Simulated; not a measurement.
# ScIrO6Ba2, RPBE: a self-consistent calculation at fixed positions

Program: an electronic-structure code (development build), plane waves with its own PAW datasets. The cell is a known structure type with other elements put in, at an estimated volume. It was generated, and needn't be a real material.

## Input

Lengths are in Å, energies in eV and positions fractional. Keys for the starting density, mixing and convergence are left out.

```yaml
crystal:
  lattice:
    - [0.0, 4.10092, 4.10092]
    - [4.10092, 0.0, 4.10092]
    - [4.10092, 4.10092, 0.0]
  atoms:
    - { symbol: Sc, position: [0.5, 0.5, 0.5] }
    - { symbol: Ir, position: [0.0, 0.0, 0.0] }
    - { symbol: O, position: [0.765, 0.235, 0.235] }
    - { symbol: O, position: [0.235, 0.765, 0.235] }
    - { symbol: O, position: [0.235, 0.765, 0.765] }
    - { symbol: O, position: [0.765, 0.235, 0.765] }
    - { symbol: O, position: [0.235, 0.235, 0.765] }
    - { symbol: O, position: [0.765, 0.765, 0.235] }
    - { symbol: Ba, position: [0.25, 0.25, 0.25] }
    - { symbol: Ba, position: [0.75, 0.75, 0.75] }
kpoints:
  mp_grid: { grid: [4, 4, 4], shift: [0.0, 0.0, 0.0] }
magnetization:
  spin_polarized: false
scf:
  occupations: { method: fermi_dirac }
  lower_state_search: "off"
hamiltonian:
  pseudopotentials: { kind: paw }
  xc: rpbe
basis:
  ecutwfc: 420
```

## Result

- Free energy: -29430.4763 eV per cell, -2943.0476 eV per atom (its zero depends on the PAW datasets)
- Energy extrapolated to zero smearing: -29430.3672 eV per cell
- Valence electrons: 84
- k-points at the start of the run: 8
- Spin: not polarised

Electrons near each atom are the smooth valence density's integral over a sphere (radii in Å: Sc 1.40, Ir 1.40, O 0.95, Ba 1.40). The spheres may overlap, only waves up to 11 Å⁻¹ are summed, and the values aren't ionic charges.

| Atom | Electrons |
|---|---|
| Sc 1 | 9.79 |
| Ir 2 | 16.99 |
| O 3 | 5.73 |
| O 4 | 5.73 |
| O 5 | 5.73 |
| O 6 | 5.73 |
| O 7 | 5.73 |
| O 8 | 5.73 |
| Ba 9 | 7.41 |
| Ba 10 | 7.41 |

Long-wave Fourier components of the smooth valence density, as its integral over the cell times exp(-iG·r), in electrons:

| h k l | d, Å | Re | Im |
|---|---|---|---|
| 0 0 1 | 4.735 | 7.89 | 0.00 |
| 0 1 0 | 4.735 | 7.89 | 0.00 |
| 1 0 0 | 4.735 | 7.89 | 0.00 |
| 1 1 1 | 4.735 | 7.89 | 0.00 |
| 0 1 1 | 4.101 | 19.8 | 0.00 |
| 1 0 1 | 4.101 | 19.8 | 0.00 |
| 1 1 0 | 4.101 | 19.8 | 0.00 |
| 0 1 -1 | 2.900 | 13.4 | 0.00 |
| 1 0 -1 | 2.900 | 13.4 | 0.00 |
| 1 1 2 | 2.900 | 13.4 | 0.00 |
| 1 2 1 | 2.900 | 13.4 | 0.00 |
| 1 -1 0 | 2.900 | 13.4 | 0.00 |
| 2 1 1 | 2.900 | 13.4 | 0.00 |
| 0 1 2 | 2.473 | 1.92 | 0.00 |

This state isn't known to be the ground state.
